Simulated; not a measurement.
# CsBr, HSE06: a self-consistent calculation at fixed positions

Program: an electronic-structure code (development build), plane waves with its own PAW datasets. The cell matches entry 9008788 of the Crystallography Open Database, at 1.012 times its volume per atom.

## Input

Lengths are in Å, energies in eV and positions fractional. Keys for the starting density, mixing and convergence are left out.

```yaml
crystal:
  lattice:
    - [4.303402, 0.0, 0.0]
    - [0.0, 4.303402, 0.0]
    - [0.0, 0.0, 4.303402]
  atoms:
    - { symbol: Cs, position: [0.0, 0.0, 0.0] }
    - { symbol: Br, position: [0.5, 0.5, 0.5] }
kpoints:
  mp_grid: { grid: [3, 3, 3], shift: [0, 0, 0] }
magnetization:
  spin_polarized: false
scf:
  occupations: { method: fermi_dirac }
hamiltonian:
  pseudopotentials: { kind: paw }
  xc: hse06
basis:
  ecutwfc: 420
```

## Result

The hybrid ran on the mesh above. Its free energy and density were then corrected to a 4×4×4 mesh, by adding the change that a PBE run showed between the two meshes.

- Free energy: -8464.4562 eV per cell, -4232.2281 eV per atom (its zero depends on the PAW datasets)
- Valence electrons: 16
- k-points at the start of the run: 4
- Spin: not polarised

Electrons near each atom are the smooth valence density's integral over a sphere (radii in Å: Cs 1.40, Br 1.40). The spheres may overlap, only waves up to 11 Å⁻¹ are summed, and the values aren't ionic charges.

| Atom | Electrons |
|---|---|
| Cs 1 | 6.69 |
| Br 2 | 6.11 |

Long-wave Fourier components of the smooth valence density, as its integral over the cell times exp(-iG·r), in electrons:

| h k l | d, Å | Re | Im |
|---|---|---|---|
| 0 0 1 | 4.303 | 0.31 | 0.00 |
| 0 1 0 | 4.303 | 0.31 | 0.00 |
| 1 0 0 | 4.303 | 0.31 | 0.00 |
| 0 1 1 | 3.043 | 6.05 | 0.00 |
| 0 1 -1 | 3.043 | 6.05 | 0.00 |
| 1 0 1 | 3.043 | 6.05 | 0.00 |
| 1 0 -1 | 3.043 | 6.05 | 0.00 |
| 1 1 0 | 3.043 | 6.05 | 0.00 |
| 1 -1 0 | 3.043 | 6.05 | 0.00 |
| 1 1 1 | 2.485 | 0.07 | 0.00 |
| 1 1 -1 | 2.485 | 0.07 | 0.00 |
| 1 -1 1 | 2.485 | 0.07 | 0.00 |
| 1 -1 -1 | 2.485 | 0.07 | 0.00 |
| 0 0 2 | 2.152 | 2.02 | 0.00 |

This state isn't known to be the ground state.
